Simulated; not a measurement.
# H4S2, B3LYP: a self-consistent calculation at fixed positions

Program: an electronic-structure code (development build), plane waves with its own PAW datasets. The cell is strained, with displaced atoms. It was generated, and needn't be a real material.

## Input

Lengths are in Å, energies in eV and positions fractional. Keys for the starting density, mixing and convergence are left out.

```yaml
crystal:
  lattice:
    - [-2.826312, 5.629041, 2.804069]
    - [2.787395, -0.030201, 2.825553]
    - [2.812079, 2.834846, -0.054884]
  atoms:
    - { symbol: H, position: [0.122373, 0.376493, 0.23631] }
    - { symbol: H, position: [0.629918, 0.875306, 0.238326] }
    - { symbol: H, position: [0.382796, 0.098865, 0.767984] }
    - { symbol: H, position: [0.86687, 0.617595, 0.751795] }
    - { symbol: S, position: [0.001927, 0.996888, 0.005727] }
    - { symbol: S, position: [0.501865, 0.503901, 0.996224] }
kpoints:
  mp_grid: { grid: [2, 3, 3], shift: [0, 0, 0] }
magnetization:
  spin_polarized: false
scf:
  occupations: { method: fermi_dirac }
hamiltonian:
  pseudopotentials: { kind: paw }
  xc: b3lyp
basis:
  ecutwfc: 420
```

## Result

The hybrid ran on the mesh above. Its free energy and density were then corrected to a 3×5×5 mesh, by adding the change that a BLYP run showed between the two meshes.

- Free energy: -1868.1094 eV per cell, -311.3516 eV per atom (its zero depends on the PAW datasets)
- Valence electrons: 16
- k-points at the start of the run: 10
- Spin: not polarised

Electrons near each atom are the smooth valence density's integral over a sphere (radii in Å: H 0.66, S 1.32). The spheres may overlap, only waves up to 11 Å⁻¹ are summed, and the values aren't ionic charges.

| Atom | Electrons |
|---|---|
| H 1 | 0.37 |
| H 2 | 0.37 |
| H 3 | 0.37 |
| H 4 | 0.37 |
| S 5 | 4.86 |
| S 6 | 4.86 |

Long-wave Fourier components of the smooth valence density, as the integral over the cell of the density times exp(-iG·r), in electrons:

| h k l | d, Å | Re | Im |
|---|---|---|---|
| 1 0 0 | 6.514 | -0.02 | 0.09 |
| 1 0 1 | 3.442 | -0.06 | -0.31 |
| 0 1 0 | 3.434 | 0.03 | 0.21 |
| 0 1 1 | 3.375 | 0.00 | -0.04 |
| 0 0 1 | 3.311 | 5.99 | -0.04 |
| 1 -1 0 | 3.273 | 5.68 | -0.03 |
| 2 0 0 | 3.257 | 5.75 | -0.15 |
| 1 1 1 | 3.227 | 5.64 | -0.13 |
| 1 1 0 | 2.847 | 2.68 | -0.20 |
| 2 0 1 | 2.832 | 2.64 | -0.16 |
| 1 -1 -1 | 2.809 | 2.58 | 0.14 |
| 1 0 -1 | 2.625 | -0.01 | 0.14 |
| 2 -1 0 | 2.590 | 0.06 | 0.06 |
| 2 1 1 | 2.570 | 0.03 | 0.09 |

This state isn't known to be the ground state.
